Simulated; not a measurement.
# Ru2Os4, a composed functional: a self-consistent calculation at fixed positions

Program: an electronic-structure code (development build), plane waves with its own PAW datasets. The cell is a known structure type with other elements put in, at an estimated volume. It was generated, and needn't be a real material.

## Input

Lengths are in Å, energies in eV and positions fractional. Keys for the starting density, mixing and convergence are left out.

```yaml
crystal:
  lattice:
    - [0.0, 3.41843313, 3.41843313]
    - [3.41843313, 0.0, 3.41843313]
    - [3.41843313, 3.41843313, 0.0]
  atoms:
    - { symbol: Ru, position: [0.0, 0.0, 0.0] }
    - { symbol: Ru, position: [0.25, 0.25, 0.25] }
    - { symbol: Os, position: [0.625, 0.625, 0.625] }
    - { symbol: Os, position: [0.125, 0.625, 0.625] }
    - { symbol: Os, position: [0.625, 0.625, 0.125] }
    - { symbol: Os, position: [0.625, 0.125, 0.625] }
kpoints:
  mp_grid: { grid: [5, 5, 5], shift: [0.0, 0.0, 0.0] }
magnetization:
  spin_polarized: false
scf:
  occupations: { method: methfessel_paxton, width: 0.0555 }
  lower_state_search: "off"
hamiltonian:
  pseudopotentials: { kind: paw }
  xc: { exchange: r2scan, correlation: pbesol }
basis:
  ecutwfc: 500
```

## Result

- Free energy: -57432.1564 eV per cell, -9572.0261 eV per atom (its zero depends on the PAW datasets)
- Energy extrapolated to zero smearing: -57432.1564 eV per cell
- Valence electrons: 96
- k-points at the start of the run: 10
- Spin: not polarised

Electrons near each atom are the smooth valence density's integral over a sphere (radii in Å: Ru 1.40, Os 1.40). The spheres may overlap, only waves up to 11 Å⁻¹ are summed, and the values aren't ionic charges.

| Atom | Electrons |
|---|---|
| Ru 1 | 15.26 |
| Ru 2 | 15.26 |
| Os 3 | 15.87 |
| Os 4 | 15.87 |
| Os 5 | 15.87 |
| Os 6 | 15.87 |

Long-wave Fourier components of the smooth valence density, as its integral over the cell times exp(-iG·r), in electrons:

| h k l | d, Å | Re | Im |
|---|---|---|---|
| 1 1 1 | 3.947 | -4.29 | -4.29 |
| 0 1 0 | 3.947 | -4.29 | 4.29 |
| 1 0 0 | 3.947 | -4.29 | 4.29 |
| 0 0 1 | 3.947 | -4.29 | 4.29 |
| 1 1 2 | 2.417 | 15.3 | 0.00 |
| 1 2 1 | 2.417 | 15.3 | 0.00 |
| 1 -1 0 | 2.417 | 15.3 | 0.00 |
| 2 1 1 | 2.417 | 15.3 | 0.00 |
| 0 1 -1 | 2.417 | 15.3 | 0.00 |
| 1 0 -1 | 2.417 | 15.3 | 0.00 |
| 0 2 1 | 2.061 | 13.7 | 13.7 |
| 1 2 2 | 2.061 | 13.7 | -13.7 |
| 2 0 1 | 2.061 | 13.7 | 13.7 |
| 2 1 2 | 2.061 | 13.7 | -13.7 |

This state isn't known to be the ground state.
